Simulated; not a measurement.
# O2SeSm2, PBE: a self-consistent calculation at fixed positions

Program: an electronic-structure code (development build), plane waves with its own PAW datasets. The cell is strained, with displaced atoms. It was generated, and needn't be a real material.

## Input

Lengths are in Å, energies in eV and positions fractional. Keys for the starting density, mixing and convergence are left out.

```yaml
crystal:
  lattice:
    - [3.925385, -0.025621, 0.012119]
    - [-1.984881, 3.393583, -0.028684]
    - [0.02139, -0.046112, 7.009436]
  atoms:
    - { symbol: O, position: [0.316653, 0.648044, 0.645673] }
    - { symbol: O, position: [0.652122, 0.3183, 0.355617] }
    - { symbol: Se, position: [0.944591, 0.006923, 0.980461] }
    - { symbol: Sm, position: [0.319768, 0.659247, 0.26306] }
    - { symbol: Sm, position: [0.68347, 0.306447, 0.701431] }
kpoints:
  mp_grid: { grid: [5, 5, 3], shift: [0.0, 0.0, 0.0] }
magnetization:
  spin_polarized: false
scf:
  occupations: { method: fermi_dirac }
  lower_state_search: "off"
hamiltonian:
  pseudopotentials: { kind: paw }
  xc: pbe
basis:
  ecutwfc: 420
```

## Result

- Free energy: -23093.2289 eV per cell, -4618.6458 eV per atom (its zero depends on the PAW datasets)
- Energy extrapolated to zero smearing: -23092.5081 eV per cell
- Valence electrons: 60
- k-points at the start of the run: 38
- Spin: not polarised

Electrons near each atom are the smooth valence density's integral over a sphere (radii in Å: O 0.95, Se 1.40, Sm 1.40). The spheres may overlap, only waves up to 11 Å⁻¹ are summed, and the values aren't ionic charges.

| Atom | Electrons |
|---|---|
| O 1 | 5.66 |
| O 2 | 5.65 |
| Se 3 | 15.15 |
| Sm 4 | 13.71 |
| Sm 5 | 13.82 |

Long-wave Fourier components of the smooth valence density, as its integral over the cell times exp(-iG·r), in electrons:

| h k l | d, Å | Re | Im |
|---|---|---|---|
| 0 0 1 | 7.009 | 2.39 | 1.27 |
| 0 0 2 | 3.504 | -8.74 | -1.14 |
| 1 -1 0 | 3.414 | -6.10 | 6.00 |
| 0 1 0 | 3.380 | -1.77 | -1.98 |
| 1 0 0 | 3.375 | -1.77 | 3.63 |
| 1 -1 1 | 3.084 | 21.9 | 5.43 |
| 0 1 -1 | 3.061 | 6.06 | -0.79 |
| 1 -1 -1 | 3.055 | 8.79 | 5.52 |
| 1 0 -1 | 3.043 | 24.2 | 0.04 |
| 1 0 1 | 3.039 | 4.71 | 4.45 |
| 0 1 1 | 3.029 | 24.1 | 4.20 |
| 1 -1 2 | 2.460 | 19.0 | 5.86 |
| 0 1 -2 | 2.449 | 13.9 | -4.49 |
| 1 0 -2 | 2.433 | 17.1 | 1.62 |

This state isn't known to be the ground state.
